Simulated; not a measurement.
# LiZn7F16, PBE: a self-consistent calculation at fixed positions

Program: an electronic-structure code (development build), plane waves with its own PAW datasets. The cell is a crystal's, with a point defect. It was generated, and needn't be a real material.

## Input

Lengths are in Å, energies in eV and positions fractional. Keys for the starting density, mixing and convergence are left out.

```yaml
crystal:
  lattice:
    - [4.68448622, 4.68448622, 0.0]
    - [-4.68448622, 4.68448622, 0.0]
    - [0.0, 0.0, 6.18352181]
  atoms:
    - { symbol: Li, position: [0.0, 0.0, 0.0] }
    - { symbol: Zn, position: [0.0, 0.0, 0.5] }
    - { symbol: Zn, position: [0.5, 0.5, 0.0] }
    - { symbol: Zn, position: [0.5, 0.5, 0.5] }
    - { symbol: Zn, position: [0.5, 0.0, 0.25] }
    - { symbol: Zn, position: [0.5, 0.0, 0.75] }
    - { symbol: Zn, position: [0.0, 0.5, 0.25] }
    - { symbol: Zn, position: [0.0, 0.5, 0.75] }
    - { symbol: F, position: [0.321121359, 0.0, 0.0], spin: 0.1667 }
    - { symbol: F, position: [0.304, 0.0, 0.5] }
    - { symbol: F, position: [0.804, 0.5, 0.0] }
    - { symbol: F, position: [0.804, 0.5, 0.5] }
    - { symbol: F, position: [0.678878641, 0.0, 0.0], spin: 0.1667 }
    - { symbol: F, position: [0.696, 0.0, 0.5] }
    - { symbol: F, position: [0.196, 0.5, 0.0] }
    - { symbol: F, position: [0.196, 0.5, 0.5] }
    - { symbol: F, position: [0.5, 0.696, 0.25] }
    - { symbol: F, position: [0.5, 0.696, 0.75] }
    - { symbol: F, position: [0.0, 0.207011993, 0.264045909], spin: 0.1667 }
    - { symbol: F, position: [0.0, 0.207011993, 0.735954091], spin: 0.1667 }
    - { symbol: F, position: [0.5, 0.304, 0.25] }
    - { symbol: F, position: [0.5, 0.304, 0.75] }
    - { symbol: F, position: [0.0, 0.792988007, 0.264045909], spin: 0.1667 }
    - { symbol: F, position: [0.0, 0.792988007, 0.735954091], spin: 0.1667 }
kpoints:
  mp_grid: { grid: [3, 3, 3], shift: [0.0, 0.0, 0.0] }
magnetization:
  spin_polarized: true
scf:
  occupations: { method: fermi_dirac, width: 0.0117 }
hamiltonian:
  pseudopotentials: { kind: paw }
  xc: pbe
basis:
  ecutwfc: 420
```

## Result

- Free energy: -36380.8924 eV per cell, -1515.8705 eV per atom (its zero depends on the PAW datasets)
- Energy extrapolated to zero smearing: -36380.8895 eV per cell
- Valence electrons: 199
- k-points at the start of the run: 8
- Spin: collinear
- Total spin moment of the cell: about 1.0 μB

Electrons near each atom are the smooth valence density's integral over a sphere (radii in Å: Li 1.40, Zn 1.40, F 0.96). The spheres may overlap, only waves up to 11 Å⁻¹ are summed, and the values aren't ionic charges. The spin moments are the program's own, from other spheres that don't overlap.

| Atom | Electrons | Spin moment, μB |
|---|---|---|
| Li 1 | 2.93 | 0.00 |
| Zn 2 | 11.67 | 0.09 |
| Zn 3 | 11.64 | 0.02 |
| Zn 4 | 11.67 | 0.01 |
| Zn 5 | 11.80 | 0.06 |
| Zn 6 | 11.80 | 0.06 |
| Zn 7 | 11.80 | 0.08 |
| Zn 8 | 11.80 | 0.08 |
| F 9 | 6.73 | 0.05 |
| F 10 | 6.73 | 0.04 |
| F 11 | 6.74 | 0.03 |
| F 12 | 6.74 | 0.03 |
| F 13 | 6.73 | 0.05 |
| F 14 | 6.73 | 0.04 |
| F 15 | 6.74 | 0.03 |
| F 16 | 6.74 | 0.03 |
| F 17 | 6.75 | 0.01 |
| F 18 | 6.75 | 0.01 |
| F 19 | 6.71 | 0.07 |
| F 20 | 6.71 | 0.07 |
| F 21 | 6.75 | 0.01 |
| F 22 | 6.75 | 0.01 |
| F 23 | 6.71 | 0.07 |
| F 24 | 6.71 | 0.07 |

Long-wave Fourier components of the smooth valence density, as its integral over the cell times exp(-iG·r), in electrons:

| h k l | d, Å | Re | Im |
|---|---|---|---|
| 0 1 0 | 6.625 | -9.99 | 0.00 |
| 1 0 0 | 6.625 | -9.59 | 0.00 |
| 0 0 1 | 6.184 | -10.4 | 0.00 |
| 1 1 0 | 4.684 | -10.6 | 0.00 |
| 1 -1 0 | 4.684 | -10.6 | 0.00 |
| 0 1 1 | 4.520 | -8.08 | 0.00 |
| 0 1 -1 | 4.520 | -8.08 | 0.00 |
| 1 0 1 | 4.520 | -11.1 | 0.00 |
| 1 0 -1 | 4.520 | -11.1 | 0.00 |
| 1 1 1 | 3.734 | -8.92 | 0.00 |
| 1 1 -1 | 3.734 | -8.92 | 0.00 |
| 1 -1 1 | 3.734 | -8.92 | 0.00 |
| 1 -1 -1 | 3.734 | -8.92 | 0.00 |
| 0 2 0 | 3.312 | 71.2 | 0.00 |

This state isn't known to be the ground state.
